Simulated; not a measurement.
# Sb4Te6, PBE: a self-consistent calculation at fixed positions

Program: an electronic-structure code (development build), plane waves with its own PAW datasets. The cell is a known structure type with other elements put in, then strained and with its atoms displaced. It was generated, and needn't be a real material.

## Input

Lengths are in Å, energies in eV and positions fractional. Keys for the starting density, mixing and convergence are left out.

```yaml
crystal:
  lattice:
    - [0.008204, 4.240079, 0.014901]
    - [7.296139, -2.105401, 0.011868]
    - [0.874043, -0.034657, -10.144878]
  atoms:
    - { symbol: Sb, position: [0.573555, 0.219132, 0.561859] }
    - { symbol: Sb, position: [0.340067, 0.766721, 0.46615] }
    - { symbol: Sb, position: [0.240955, 0.417958, 0.857033] }
    - { symbol: Sb, position: [0.772036, 0.559651, 0.16292] }
    - { symbol: Te, position: [0.996129, 0.053222, 0.686653] }
    - { symbol: Te, position: [0.021543, 0.943943, 0.300396] }
    - { symbol: Te, position: [0.803163, 0.552253, 0.64863] }
    - { symbol: Te, position: [0.23313, 0.437611, 0.319204] }
    - { symbol: Te, position: [0.353031, 0.753543, 0.986536] }
    - { symbol: Te, position: [0.594537, 0.22407, 0.040917] }
kpoints:
  mp_grid: { grid: [5, 3, 2], shift: [0.5, 0.5, 0.0] }
magnetization:
  spin_polarized: false
scf:
  occupations: { method: fermi_dirac }
  lower_state_search: "off"
hamiltonian:
  pseudopotentials: { kind: paw }
  xc: pbe
basis:
  ecutwfc: 420
```

## Result

- Free energy: -67816.8357 eV per cell, -6781.6836 eV per atom (its zero depends on the PAW datasets)
- Energy extrapolated to zero smearing: -67816.8144 eV per cell
- Valence electrons: 156
- k-points at the start of the run: 16
- Spin: not polarised

Electrons near each atom are the smooth valence density's integral over a sphere (radii in Å: Sb 1.40, Te 1.40). The spheres may overlap, only waves up to 11 Å⁻¹ are summed, and the values aren't ionic charges.

| Atom | Electrons |
|---|---|
| Sb 1 | 13.15 |
| Sb 2 | 13.02 |
| Sb 3 | 12.94 |
| Sb 4 | 13.10 |
| Te 5 | 14.17 |
| Te 6 | 14.09 |
| Te 7 | 14.17 |
| Te 8 | 14.17 |
| Te 9 | 14.06 |
| Te 10 | 14.05 |

Long-wave Fourier components of the smooth valence density, as the integral over the cell of the density times exp(-iG·r), in electrons:

| h k l | d, Å | Re | Im |
|---|---|---|---|
| 0 0 1 | 10.147 | -6.93 | -3.22 |
| 0 1 0 | 7.275 | -17.2 | -1.89 |
| 0 1 1 | 6.160 | 1.87 | 0.47 |
| 0 1 -1 | 5.692 | -21.9 | -4.04 |
| 0 0 2 | 5.074 | 3.81 | -10.6 |
| 0 1 2 | 4.334 | -4.17 | 3.29 |
| 1 0 0 | 4.076 | -1.75 | -9.01 |
| 1 -1 0 | 4.066 | -1.92 | -8.04 |
| 0 1 -2 | 4.008 | 13.6 | 5.32 |
| 1 -1 -1 | 3.814 | -1.33 | 4.93 |
| 1 0 1 | 3.804 | -15.4 | -0.55 |
| 1 0 -1 | 3.761 | -6.25 | -1.24 |
| 1 -1 1 | 3.736 | -10.1 | 4.15 |
| 0 2 0 | 3.637 | 5.16 | -1.62 |

This state isn't known to be the ground state.
